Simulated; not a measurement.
# P4Cu4Li2, r2SCAN: a self-consistent calculation at fixed positions

Program: an electronic-structure code (development build), plane waves with its own PAW datasets. The cell is a slab in vacuum. It was generated, and needn't be a real material.

## Input

Lengths are in Å, energies in eV and positions fractional. Keys for the starting density, mixing and convergence are left out.

```yaml
crystal:
  lattice:
    - [3.699282, 0.0, 0.0]
    - [-1.956766, 5.043015, 0.0]
    - [0.0, 0.0, 17.554303]
  atoms:
    - { symbol: P, position: [0.442057, 0.805944, 0.023294] }
    - { symbol: P, position: [0.553163, 0.132261, 0.229695] }
    - { symbol: P, position: [0.719797, 0.466153, 0.178743] }
    - { symbol: P, position: [0.806092, 0.707851, 0.38147] }
    - { symbol: Cu, position: [0.792026, 0.5381, 0.044144] }
    - { symbol: Cu, position: [0.92049, 0.835316, 0.23831] }
    - { symbol: Cu, position: [0.381406, 0.716325, 0.144203] }
    - { symbol: Cu, position: [0.520115, 0.019088, 0.350491] }
    - { symbol: Li, position: [0.056513, 0.161029, 0.106817] }
    - { symbol: Li, position: [0.208853, 0.38866, 0.296253] }
kpoints:
  mp_grid: { grid: [5, 4, 1], shift: [0.0, 0.5, 0.0] }
magnetization:
  spin_polarized: false
scf:
  occupations: { method: fermi_dirac }
  lower_state_search: "off"
hamiltonian:
  pseudopotentials: { kind: paw }
  xc: r2scan
basis:
  ecutwfc: 500
```

## Result

- Free energy: -29970.4717 eV per cell, -2997.0472 eV per atom (its zero depends on the PAW datasets)
- Energy extrapolated to zero smearing: -29970.3750 eV per cell
- Valence electrons: 102
- k-points at the start of the run: 10
- Spin: not polarised

Electrons near each atom are the smooth valence density's integral over a sphere (radii in Å: P 1.39, Cu 1.40, Li 1.40). The spheres may overlap, only waves up to 11 Å⁻¹ are summed, and the values aren't ionic charges.

| Atom | Electrons |
|---|---|
| P 1 | 4.50 |
| P 2 | 5.29 |
| P 3 | 5.42 |
| P 4 | 4.19 |
| Cu 5 | 18.59 |
| Cu 6 | 18.97 |
| Cu 7 | 19.09 |
| Cu 8 | 18.53 |
| Li 9 | 2.58 |
| Li 10 | 2.74 |

Long-wave Fourier components of the smooth valence density, as its integral over the cell times exp(-iG·r), in electrons:

| h k l | d, Å | Re | Im |
|---|---|---|---|
| 0 0 1 | 17.554 | 25.4 | -71.6 |
| 0 0 2 | 8.777 | -16.5 | -15.2 |
| 0 0 3 | 5.851 | 10.1 | -9.44 |
| 0 1 0 | 5.043 | 4.21 | 33.4 |
| 0 1 1 | 4.847 | -1.14 | 2.61 |
| 0 1 -1 | 4.847 | -49.1 | 28.2 |
| 0 0 4 | 4.389 | -4.52 | -11.6 |
| 0 1 2 | 4.373 | -6.15 | 17.4 |
| 0 1 -2 | 4.373 | -41.1 | -32.4 |
| 0 1 3 | 3.820 | 6.04 | 3.43 |
| 0 1 -3 | 3.820 | 6.84 | -26.5 |
| 0 0 5 | 3.511 | 8.63 | 0.54 |
| 1 -1 0 | 3.496 | -9.74 | -9.93 |
| 1 0 0 | 3.449 | -10.7 | 15.5 |

This state isn't known to be the ground state.
